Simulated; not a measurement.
# Pb2Ni3S2, revPBE +U: a self-consistent calculation at fixed positions

Program: an electronic-structure code (development build), plane waves with its own PAW datasets. The cell is strained, with displaced atoms. It was generated, and needn't be a real material.

## Input

Lengths are in Å, energies in eV and positions fractional. Keys for the starting density, mixing and convergence are left out.

```yaml
crystal:
  lattice:
    - [2.681955, -1.542576, -4.422095]
    - [0.011482, 3.097899, -4.419567]
    - [2.700901, 1.566773, 4.425143]
  atoms:
    - { symbol: Pb, position: [0.988621, 0.996071, 0.996657] }
    - { symbol: Pb, position: [0.489538, 0.505715, 0.509915] }
    - { symbol: Ni, position: [0.497857, 0.021777, 0.52261], spin: 2.0 }
    - { symbol: Ni, position: [0.013328, 0.523119, 0.522501], spin: 2.0 }
    - { symbol: Ni, position: [0.016406, 0.991422, 0.516591], spin: 2.0 }
    - { symbol: S, position: [0.266803, 0.286559, 0.860797] }
    - { symbol: S, position: [0.69596, 0.719109, 0.151033] }
kpoints:
  mp_grid: { grid: [4, 4, 4], shift: [0.5, 0.0, 0.5] }
magnetization:
  spin_polarized: true
scf:
  occupations: { method: fermi_dirac }
hamiltonian:
  pseudopotentials: { kind: paw }
  xc: revpbe
  hubbard:
    projectors: all-electron-ortho-atomic
    sites: [{ species: Ni, l: d, u_eff: 5.67 }]
    double_counting: amf
basis:
  ecutwfc: 420
```

## Result

- Free energy: -43175.6411 eV per cell, -6167.9487 eV per atom (its zero depends on the PAW datasets)
- Energy extrapolated to zero smearing: -43175.6207 eV per cell
- Valence electrons: 94
- k-points at the start of the run: 32
- Spin: collinear
- Total spin moment of the cell: about 1.4 μB

Electrons near each atom are the smooth valence density's integral over a sphere (radii in Å: Pb 1.40, Ni 1.38, S 1.32). The spheres may overlap, only waves up to 11 Å⁻¹ are summed, and the values aren't ionic charges. The spin moments are the program's own, from other spheres that don't overlap.

| Atom | Electrons | Spin moment, μB |
|---|---|---|
| Pb 1 | 12.16 | 0.01 |
| Pb 2 | 12.25 | -0.03 |
| Ni 3 | 18.03 | 0.58 |
| Ni 4 | 18.05 | 0.59 |
| Ni 5 | 18.05 | 0.56 |
| S 6 | 5.67 | -0.07 |
| S 7 | 5.55 | -0.08 |

Long-wave Fourier components of the smooth valence density, as its integral over the cell times exp(-iG·r), in electrons:

| h k l | d, Å | Re | Im |
|---|---|---|---|
| 1 1 -1 | 4.422 | 13.8 | -2.37 |
| 0 0 1 | 4.414 | -41.5 | 6.70 |
| 0 1 0 | 4.388 | 13.9 | 1.62 |
| 1 0 0 | 4.381 | 13.6 | -3.27 |
| 1 1 0 | 3.819 | -2.58 | 5.03 |
| 1 0 -1 | 3.812 | -3.23 | 2.09 |
| 0 1 -1 | 3.803 | -2.84 | -2.35 |
| 1 1 -2 | 2.708 | 3.00 | 1.17 |
| 1 2 -1 | 2.699 | 4.93 | 1.60 |
| 2 1 -1 | 2.698 | 4.22 | 1.09 |
| 0 1 1 | 2.698 | 3.04 | 0.07 |
| 1 0 1 | 2.691 | 3.48 | 4.79 |
| 1 -1 0 | 2.677 | 4.46 | -3.20 |
| 2 1 -2 | 2.307 | 13.3 | 3.05 |

This state isn't known to be the ground state.
